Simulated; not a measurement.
# O6Se2Ag6N2, r2SCAN: a self-consistent calculation at fixed positions

Program: an electronic-structure code (development build), plane waves with its own PAW datasets. The cell matches entry 7109279 of the Crystallography Open Database, at 0.992 times its volume per atom.

## Input

Lengths are in Å, energies in eV and positions fractional. Keys for the starting density, mixing and convergence are left out.

```yaml
crystal:
  lattice:
    - [4.21964, 2.436211, 3.780492]
    - [-4.21964, 2.436211, 3.780492]
    - [0.0, -4.872422, 3.780492]
  atoms:
    - { symbol: O, position: [0.1848, 0.1373, 0.8483] }
    - { symbol: O, position: [0.8483, 0.1848, 0.1373] }
    - { symbol: O, position: [0.1373, 0.8483, 0.1848] }
    - { symbol: O, position: [0.3483, 0.6373, 0.6848] }
    - { symbol: O, position: [0.6373, 0.6848, 0.3483] }
    - { symbol: O, position: [0.6848, 0.3483, 0.6373] }
    - { symbol: Se, position: [0.0, 0.0, 0.0] }
    - { symbol: Se, position: [0.5, 0.5, 0.5] }
    - { symbol: Ag, position: [0.9859, 0.8343, 0.5198] }
    - { symbol: Ag, position: [0.5198, 0.9859, 0.8343] }
    - { symbol: Ag, position: [0.8343, 0.5198, 0.9859] }
    - { symbol: Ag, position: [0.0198, 0.3343, 0.4859] }
    - { symbol: Ag, position: [0.3343, 0.4859, 0.0198] }
    - { symbol: Ag, position: [0.4859, 0.0198, 0.3343] }
    - { symbol: "N", position: [0.8523, 0.8523, 0.8523] }
    - { symbol: "N", position: [0.3523, 0.3523, 0.3523] }
kpoints:
  mp_grid: { grid: [3, 3, 3], shift: [0.5, 0.5, 0.5] }
magnetization:
  spin_polarized: false
scf:
  occupations: { method: fermi_dirac }
  lower_state_search: "off"
hamiltonian:
  pseudopotentials: { kind: paw }
  xc: r2scan
basis:
  ecutwfc: 500
```

## Result

- Free energy: -60746.8636 eV per cell, -3796.6790 eV per atom (its zero depends on the PAW datasets)
- Energy extrapolated to zero smearing: -60746.8633 eV per cell
- Valence electrons: 192
- k-points at the start of the run: 6
- Spin: not polarised

Electrons near each atom are the smooth valence density's integral over a sphere (radii in Å: O 0.95, Se 1.40, Ag 1.40, N 1.02). The spheres may overlap, only waves up to 11 Å⁻¹ are summed, and the values aren't ionic charges.

| Atom | Electrons |
|---|---|
| O 1 | 5.78 |
| O 2 | 5.78 |
| O 3 | 5.78 |
| O 4 | 5.78 |
| O 5 | 5.78 |
| O 6 | 5.78 |
| Se 7 | 17.92 |
| Se 8 | 17.92 |
| Ag 9 | 17.99 |
| Ag 10 | 17.99 |
| Ag 11 | 17.99 |
| Ag 12 | 17.99 |
| Ag 13 | 17.99 |
| Ag 14 | 17.99 |
| N 15 | 5.10 |
| N 16 | 5.10 |

Long-wave Fourier components of the smooth valence density, as the integral over the cell of the density times exp(-iG·r), in electrons:

| h k l | d, Å | Re | Im |
|---|---|---|---|
| 0 1 1 | 4.480 | 2.61 | 2.09 |
| 1 0 1 | 4.480 | 2.61 | 2.09 |
| 1 1 0 | 4.480 | 2.61 | 2.09 |
| 0 1 -1 | 4.220 | 11.3 | 0.00 |
| 1 0 -1 | 4.220 | 11.3 | 0.00 |
| 1 -1 0 | 4.220 | 11.3 | 0.00 |
| 0 0 2 | 3.072 | 46.7 | 20.2 |
| 0 2 0 | 3.072 | 46.7 | 20.2 |
| 2 0 0 | 3.072 | 46.7 | 20.2 |
| 0 1 2 | 2.816 | -33.9 | 18.0 |
| 0 2 1 | 2.816 | 33.9 | -18.0 |
| 1 0 2 | 2.816 | 33.9 | -18.0 |
| 1 2 0 | 2.816 | -33.9 | 18.0 |
| 2 0 1 | 2.816 | -33.9 | 18.0 |

This state isn't known to be the ground state.
